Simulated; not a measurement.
# TiRb2Cl6, PBE: a self-consistent calculation at fixed positions

Program: an electronic-structure code (development build), plane waves with its own PAW datasets. The cell is strained, with displaced atoms. It was generated, and needn't be a real material.

## Input

Lengths are in Å, energies in eV and positions fractional. Keys for the starting density, mixing and convergence are left out.

```yaml
crystal:
  lattice:
    - [-0.004353, 5.018149, 5.027289]
    - [5.04818, -0.040623, 5.063558]
    - [5.043737, 5.049977, -0.036181]
  atoms:
    - { symbol: Ti, position: [0.062434, 0.959764, 0.99122] }
    - { symbol: Rb, position: [0.224226, 0.249326, 0.281339] }
    - { symbol: Rb, position: [0.772718, 0.727635, 0.742973] }
    - { symbol: Cl, position: [0.793125, 0.255768, 0.19903] }
    - { symbol: Cl, position: [0.264759, 0.76521, 0.225108] }
    - { symbol: Cl, position: [0.216181, 0.793614, 0.733875] }
    - { symbol: Cl, position: [0.766482, 0.211449, 0.754104] }
    - { symbol: Cl, position: [0.206795, 0.238389, 0.768837] }
    - { symbol: Cl, position: [0.781555, 0.750086, 0.23585] }
kpoints:
  mp_grid: { grid: [3, 3, 3], shift: [0.0, 0.0, 0.5] }
magnetization:
  spin_polarized: false
scf:
  occupations: { method: fermi_dirac }
  lower_state_search: "off"
hamiltonian:
  pseudopotentials: { kind: paw }
  xc: pbe
basis:
  ecutwfc: 420
```

## Result

- Free energy: -15526.8425 eV per cell, -1725.2047 eV per atom (its zero depends on the PAW datasets)
- Energy extrapolated to zero smearing: -15526.8422 eV per cell
- Valence electrons: 72
- k-points at the start of the run: 14
- Spin: not polarised

Electrons near each atom are the smooth valence density's integral over a sphere (radii in Å: Ti 1.40, Rb 1.40, Cl 1.28). The spheres may overlap, only waves up to 11 Å⁻¹ are summed, and the values aren't ionic charges.

| Atom | Electrons |
|---|---|
| Ti 1 | 11.14 |
| Rb 2 | 7.44 |
| Rb 3 | 7.44 |
| Cl 4 | 6.19 |
| Cl 5 | 6.25 |
| Cl 6 | 6.27 |
| Cl 7 | 6.19 |
| Cl 8 | 6.27 |
| Cl 9 | 6.19 |

Long-wave Fourier components of the smooth valence density, as its integral over the cell times exp(-iG·r), in electrons:

| h k l | d, Å | Re | Im |
|---|---|---|---|
| 0 1 0 | 5.869 | 12.6 | 2.14 |
| 0 0 1 | 5.862 | 11.9 | 0.99 |
| 1 0 0 | 5.813 | 17.0 | -3.41 |
| 1 1 1 | 5.806 | 11.4 | -0.63 |
| 1 1 0 | 5.063 | 7.72 | -5.46 |
| 1 0 1 | 5.054 | 6.79 | 0.24 |
| 0 1 1 | 5.048 | 7.59 | 4.15 |
| 0 1 -1 | 3.603 | 9.03 | -0.53 |
| 1 0 -1 | 3.575 | 9.42 | -2.53 |
| 1 2 1 | 3.575 | 9.29 | 3.42 |
| 1 -1 0 | 3.575 | 8.29 | -5.08 |
| 1 1 2 | 3.568 | 9.53 | -3.54 |
| 2 1 1 | 3.552 | 8.94 | -3.88 |
| 1 2 0 | 3.064 | 7.15 | 0.60 |

This state isn't known to be the ground state.
